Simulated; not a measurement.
# CsF, PBE: a self-consistent calculation at fixed positions

Program: an electronic-structure code (development build), plane waves with its own PAW datasets. The cell is a known structure type with other elements put in, at an estimated volume. It was generated, and needn't be a real material.

## Input

Lengths are in Å, energies in eV and positions fractional. Keys for the starting density, mixing and convergence are left out.

```yaml
crystal:
  lattice:
    - [0.0, 3.237741, 3.237741]
    - [3.237741, 0.0, 3.237741]
    - [3.237741, 3.237741, 0.0]
  atoms:
    - { symbol: Cs, position: [0.0, 0.0, 0.0] }
    - { symbol: F, position: [0.5, 0.5, 0.5] }
kpoints:
  mp_grid: { grid: [5, 5, 5], shift: [0.0, 0.0, 0.0] }
magnetization:
  spin_polarized: false
scf:
  occupations: { method: gaussian, width: 0.0227 }
  lower_state_search: "off"
hamiltonian:
  pseudopotentials: { kind: paw }
  xc: pbe
basis:
  ecutwfc: 420
```

## Result

- Free energy: -6481.5341 eV per cell, -3240.7671 eV per atom (its zero depends on the PAW datasets)
- Energy extrapolated to zero smearing: -6481.5341 eV per cell
- Valence electrons: 16
- k-points at the start of the run: 10
- Spin: not polarised

Electrons near each atom are the smooth valence density's integral over a sphere (radii in Å: Cs 1.40, F 0.96). The spheres may overlap, only waves up to 11 Å⁻¹ are summed, and the values aren't ionic charges.

| Atom | Electrons |
|---|---|
| Cs 1 | 6.68 |
| F 2 | 6.64 |

Long-wave Fourier components of the smooth valence density, as its integral over the cell times exp(-iG·r), in electrons:

| h k l | d, Å | Re | Im |
|---|---|---|---|
| 0 1 0 | 3.739 | -1.89 | 0.00 |
| 1 0 0 | 3.739 | -1.89 | 0.00 |
| 1 1 1 | 3.739 | -1.89 | 0.00 |
| 0 0 1 | 3.739 | -1.89 | 0.00 |
| 0 1 1 | 3.238 | 9.34 | 0.00 |
| 1 0 1 | 3.238 | 9.34 | 0.00 |
| 1 1 0 | 3.238 | 9.34 | 0.00 |
| 0 1 -1 | 2.289 | 5.88 | 0.00 |
| 1 0 -1 | 2.289 | 5.88 | 0.00 |
| 1 1 2 | 2.289 | 5.88 | 0.00 |
| 1 2 1 | 2.289 | 5.88 | 0.00 |
| 1 -1 0 | 2.289 | 5.88 | 0.00 |
| 2 1 1 | 2.289 | 5.88 | 0.00 |
| 0 1 2 | 1.952 | -3.32 | 0.00 |

This state isn't known to be the ground state.
